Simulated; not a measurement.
# Pb3Ce, PBEsol: a self-consistent calculation at fixed positions

Program: an electronic-structure code (development build), plane waves with its own PAW datasets. The cell is a known structure type with other elements put in, at an estimated volume. It was generated, and needn't be a real material.

## Input

Lengths are in Å, energies in eV and positions fractional. Keys for the starting density, mixing and convergence are left out.

```yaml
crystal:
  lattice:
    - [4.818137, 0.0, 0.0]
    - [0.0, 4.818137, 0.0]
    - [0.0, 0.0, 4.818137]
  atoms:
    - { symbol: Pb, position: [0.0, 0.5, 0.5] }
    - { symbol: Pb, position: [0.5, 0.0, 0.5] }
    - { symbol: Pb, position: [0.5, 0.5, 0.0] }
    - { symbol: Ce, position: [0.0, 0.0, 0.0] }
kpoints:
  mp_grid: { grid: [4, 4, 4], shift: [0.0, 0.0, 0.0] }
magnetization:
  spin_polarized: false
scf:
  occupations: { method: fermi_dirac }
  lower_state_search: "off"
hamiltonian:
  pseudopotentials: { kind: paw }
  xc: pbesol
basis:
  ecutwfc: 420
```

## Result

- Free energy: -41751.1773 eV per cell, -10437.7943 eV per atom (its zero depends on the PAW datasets)
- Energy extrapolated to zero smearing: -41751.0646 eV per cell
- Valence electrons: 54
- k-points at the start of the run: 10
- Spin: not polarised

Electrons near each atom are the smooth valence density's integral over a sphere (radii in Å: Pb 1.40, Ce 1.40). The spheres may overlap, only waves up to 11 Å⁻¹ are summed, and the values aren't ionic charges.

| Atom | Electrons |
|---|---|
| Pb 1 | 12.09 |
| Pb 2 | 12.09 |
| Pb 3 | 12.09 |
| Ce 4 | 9.34 |

Long-wave Fourier components of the smooth valence density, as its integral over the cell times exp(-iG·r), in electrons:

| h k l | d, Å | Re | Im |
|---|---|---|---|
| 0 0 1 | 4.818 | -2.70 | 0.00 |
| 0 1 0 | 4.818 | -2.70 | 0.00 |
| 1 0 0 | 4.818 | -2.70 | 0.00 |
| 0 1 1 | 3.407 | -2.99 | 0.00 |
| 0 1 -1 | 3.407 | -2.99 | 0.00 |
| 1 0 1 | 3.407 | -2.99 | 0.00 |
| 1 0 -1 | 3.407 | -2.99 | 0.00 |
| 1 1 0 | 3.407 | -2.99 | 0.00 |
| 1 -1 0 | 3.407 | -2.99 | 0.00 |
| 1 1 1 | 2.782 | 24.5 | 0.00 |
| 1 1 -1 | 2.782 | 24.5 | 0.00 |
| 1 -1 1 | 2.782 | 24.5 | 0.00 |
| 1 -1 -1 | 2.782 | 24.5 | 0.00 |
| 0 0 2 | 2.409 | 20.0 | 0.00 |

This state isn't known to be the ground state.
